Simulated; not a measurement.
# S2F2Zr2, HSE06: a self-consistent calculation at fixed positions

Program: an electronic-structure code (development build), plane waves with its own PAW datasets. The cell is a known structure type with other elements put in, then strained and with its atoms displaced. It was generated, and needn't be a real material.

## Input

Lengths are in Å, energies in eV and positions fractional. Keys for the starting density, mixing and convergence are left out.

```yaml
crystal:
  lattice:
    - [3.604183, 0.022571, -0.018138]
    - [0.022571, 3.628418, 0.023004]
    - [-0.032456, 0.041163, 6.500332]
  atoms:
    - { symbol: S, position: [0.222808, 0.263825, 0.633634] }
    - { symbol: S, position: [0.77527, 0.761766, 0.356587] }
    - { symbol: F, position: [0.716674, 0.223978, 0.997861] }
    - { symbol: F, position: [0.197289, 0.719835, 0.013264] }
    - { symbol: Zr, position: [0.248528, 0.247706, 0.242858] }
    - { symbol: Zr, position: [0.740311, 0.754556, 0.759853] }
kpoints:
  mp_grid: { grid: [3, 3, 2], shift: [0, 0, 0] }
magnetization:
  spin_polarized: false
scf:
  occupations: { method: gaussian, width: 0.1083 }
hamiltonian:
  pseudopotentials: { kind: paw }
  xc: hse06
basis:
  ecutwfc: 420
```

## Result

The hybrid ran on the mesh above. Its free energy and density were then corrected to a 5×5×3 mesh, by adding the change that a PBE run showed between the two meshes.

- Free energy: -11801.1712 eV per cell, -1966.8619 eV per atom (its zero depends on the PAW datasets)
- Valence electrons: 50
- k-points at the start of the run: 10
- Spin: not polarised

Electrons near each atom are the smooth valence density's integral over a sphere (radii in Å: S 1.32, F 0.96, Zr 1.40). The spheres may overlap, only waves up to 11 Å⁻¹ are summed, and the values aren't ionic charges.

| Atom | Electrons |
|---|---|
| S 1 | 5.59 |
| S 2 | 5.60 |
| F 3 | 6.78 |
| F 4 | 6.78 |
| Zr 5 | 9.97 |
| Zr 6 | 9.91 |

Long-wave Fourier components of the smooth valence density, as its integral over the cell times exp(-iG·r), in electrons:

| h k l | d, Å | Re | Im |
|---|---|---|---|
| 0 0 1 | 6.500 | 7.66 | -0.68 |
| 0 1 0 | 3.628 | 0.12 | -0.01 |
| 1 0 0 | 3.604 | 1.49 | 0.17 |
| 0 0 2 | 3.250 | -2.72 | -0.62 |
| 0 1 1 | 3.185 | -7.52 | 0.01 |
| 1 0 -1 | 3.165 | 8.49 | 1.03 |
| 0 1 -1 | 3.151 | 7.28 | 0.36 |
| 1 0 1 | 3.138 | -8.44 | -0.16 |
| 1 1 0 | 2.573 | -4.32 | 4.38 |
| 1 -1 0 | 2.541 | 3.06 | -0.22 |
| 0 1 2 | 2.436 | -3.64 | 0.16 |
| 1 0 -2 | 2.426 | 5.65 | 0.40 |
| 0 1 -2 | 2.405 | 2.86 | -0.71 |
| 1 0 2 | 2.401 | -4.23 | -0.31 |

This state isn't known to be the ground state.
